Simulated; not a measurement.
# Si2Se2Zr2, r2SCAN: a self-consistent calculation at fixed positions

Program: an electronic-structure code (development build), plane waves with its own PAW datasets. The cell is strained, with displaced atoms. It was generated, and needn't be a real material.

## Input

Lengths are in Å, energies in eV and positions fractional. Keys for the starting density, mixing and convergence are left out.

```yaml
crystal:
  lattice:
    - [3.802275, 0.061472, -0.052299]
    - [0.061472, 3.633391, -0.011315]
    - [-0.120645, -0.026101, 8.002601]
  atoms:
    - { symbol: Si, position: [0.985159, 0.966562, 0.993443] }
    - { symbol: Si, position: [0.557981, 0.495851, 0.012587] }
    - { symbol: Se, position: [0.432033, 0.007824, 0.609521] }
    - { symbol: Se, position: [0.008703, 0.452263, 0.337457] }
    - { symbol: Zr, position: [0.521724, 0.079146, 0.264908] }
    - { symbol: Zr, position: [0.016947, 0.499643, 0.777021] }
kpoints:
  mp_grid: { grid: [5, 5, 3], shift: [0.5, 0.0, 0.0] }
magnetization:
  spin_polarized: false
scf:
  occupations: { method: cold, width: 0.2927 }
  lower_state_search: "off"
hamiltonian:
  pseudopotentials: { kind: paw }
  xc: r2scan
basis:
  ecutwfc: 500
```

## Result

- Free energy: -20628.5500 eV per cell, -3438.0917 eV per atom (its zero depends on the PAW datasets)
- Energy extrapolated to zero smearing: -20628.5592 eV per cell
- Valence electrons: 64
- k-points at the start of the run: 38
- Spin: not polarised

Electrons near each atom are the smooth valence density's integral over a sphere (radii in Å: Si 1.40, Se 1.40, Zr 1.40). The spheres may overlap, only waves up to 11 Å⁻¹ are summed, and the values aren't ionic charges.

| Atom | Electrons |
|---|---|
| Si 1 | 3.75 |
| Si 2 | 3.71 |
| Se 3 | 15.15 |
| Se 4 | 15.44 |
| Zr 5 | 10.34 |
| Zr 6 | 10.17 |

Long-wave Fourier components of the smooth valence density, as the integral over the cell of the density times exp(-iG·r), in electrons:

| h k l | d, Å | Re | Im |
|---|---|---|---|
| 0 0 1 | 8.000 | -11.9 | -3.48 |
| 0 0 2 | 4.000 | -14.3 | 2.76 |
| 1 0 0 | 3.800 | 1.21 | -4.77 |
| 0 1 0 | 3.632 | -0.34 | -7.39 |
| 1 0 -1 | 3.471 | -0.22 | 7.95 |
| 1 0 1 | 3.395 | 8.24 | 1.21 |
| 0 1 -1 | 3.314 | 0.90 | -1.99 |
| 0 1 1 | 3.300 | -10.6 | 7.58 |
| 1 0 -2 | 2.795 | -2.58 | -20.1 |
| 1 0 2 | 2.716 | -9.75 | 19.0 |
| 0 1 -2 | 2.696 | 4.13 | 23.3 |
| 0 1 2 | 2.681 | 9.29 | -15.4 |
| 1 1 0 | 2.670 | -26.8 | -2.55 |
| 0 0 3 | 2.667 | 14.9 | 8.57 |

This state isn't known to be the ground state.
